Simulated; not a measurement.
# F6CoSn, PBE +U: a self-consistent calculation at fixed positions

Program: an electronic-structure code (development build), plane waves with its own PAW datasets. The cell is strained, with displaced atoms. It was generated, and needn't be a real material.

## Input

Lengths are in Å, energies in eV and positions fractional. Keys for the starting density, mixing and convergence are left out.

```yaml
crystal:
  lattice:
    - [5.309545, -0.013493, 0.065407]
    - [-2.666458, 4.625075, -0.029653]
    - [0.066084, -3.075743, 4.685918]
  atoms:
    - { symbol: F, position: [0.397953, 0.210406, 0.25524] }
    - { symbol: F, position: [0.039927, 0.456212, 0.270534] }
    - { symbol: F, position: [0.791595, 0.844606, 0.259898] }
    - { symbol: F, position: [0.586616, 0.765848, 0.765712] }
    - { symbol: F, position: [0.978462, 0.555147, 0.741645] }
    - { symbol: F, position: [0.178907, 0.144396, 0.729991] }
    - { symbol: Co, position: [0.497387, 0.977341, 0.48009] }
    - { symbol: Sn, position: [0.018265, 0.034611, 0.035365] }
kpoints:
  mp_grid: { grid: [4, 5, 4], shift: [0.5, 0.5, 0.5] }
magnetization:
  spin_polarized: true
scf:
  occupations: { method: fermi_dirac, width: 0.0503 }
hamiltonian:
  pseudopotentials: { kind: paw }
  xc: pbe
  hubbard:
    projectors: all-electron-ortho-atomic
    sites: [{ species: Co, l: d, u_eff: 6.2 }]
basis:
  ecutwfc: 420
```

## Result

- Free energy: -15998.5741 eV per cell, -1999.8218 eV per atom (its zero depends on the PAW datasets)
- Energy extrapolated to zero smearing: -15998.5741 eV per cell
- Valence electrons: 73
- k-points at the start of the run: 40
- Spin: collinear
- Total spin moment of the cell: about 3.0 μB

Electrons near each atom are the smooth valence density's integral over a sphere (radii in Å: F 0.96, Co 1.39, Sn 1.40). The spheres may overlap, only waves up to 11 Å⁻¹ are summed, and the values aren't ionic charges. The spin moments are the program's own, from other spheres that don't overlap.

| Atom | Electrons | Spin moment, μB |
|---|---|---|
| F 1 | 6.73 | 0.01 |
| F 2 | 6.72 | 0.01 |
| F 3 | 6.71 | 0.01 |
| F 4 | 6.65 | 0.01 |
| F 5 | 6.64 | 0.01 |
| F 6 | 6.65 | 0.01 |
| Co 7 | 15.38 | 2.73 |
| Sn 8 | 12.73 | 0.00 |

Eigenvalues of the Hubbard occupation matrices (spin up; spin down):

- Co 7 3d: 1.00 1.00 1.00 1.00 1.00; 0.01 0.04 0.05 1.00 1.00

Long-wave Fourier components of the smooth valence density, as the integral over the cell of the density times exp(-iG·r), in electrons:

| h k l | d, Å | Re | Im |
|---|---|---|---|
| 0 0 1 | 4.687 | -5.95 | -3.95 |
| 1 0 0 | 4.394 | 2.31 | -2.18 |
| 0 1 -1 | 4.386 | 2.54 | 1.57 |
| 1 -1 0 | 4.356 | 2.34 | 3.61 |
| 1 -1 1 | 3.894 | 21.0 | -0.33 |
| 0 1 0 | 3.862 | 20.3 | 0.76 |
| 1 0 -1 | 3.806 | 18.6 | -0.50 |
| 1 0 1 | 2.822 | 19.3 | 0.74 |
| 0 1 -2 | 2.795 | 22.9 | 0.71 |
| 1 -1 -1 | 2.768 | 20.3 | -0.32 |
| 1 -2 1 | 2.669 | 6.44 | -1.61 |
| 1 1 -1 | 2.657 | 5.57 | -2.72 |
| 2 -1 0 | 2.654 | 3.11 | -0.79 |
| 1 -1 2 | 2.424 | -11.2 | -4.78 |

This state isn't known to be the ground state.
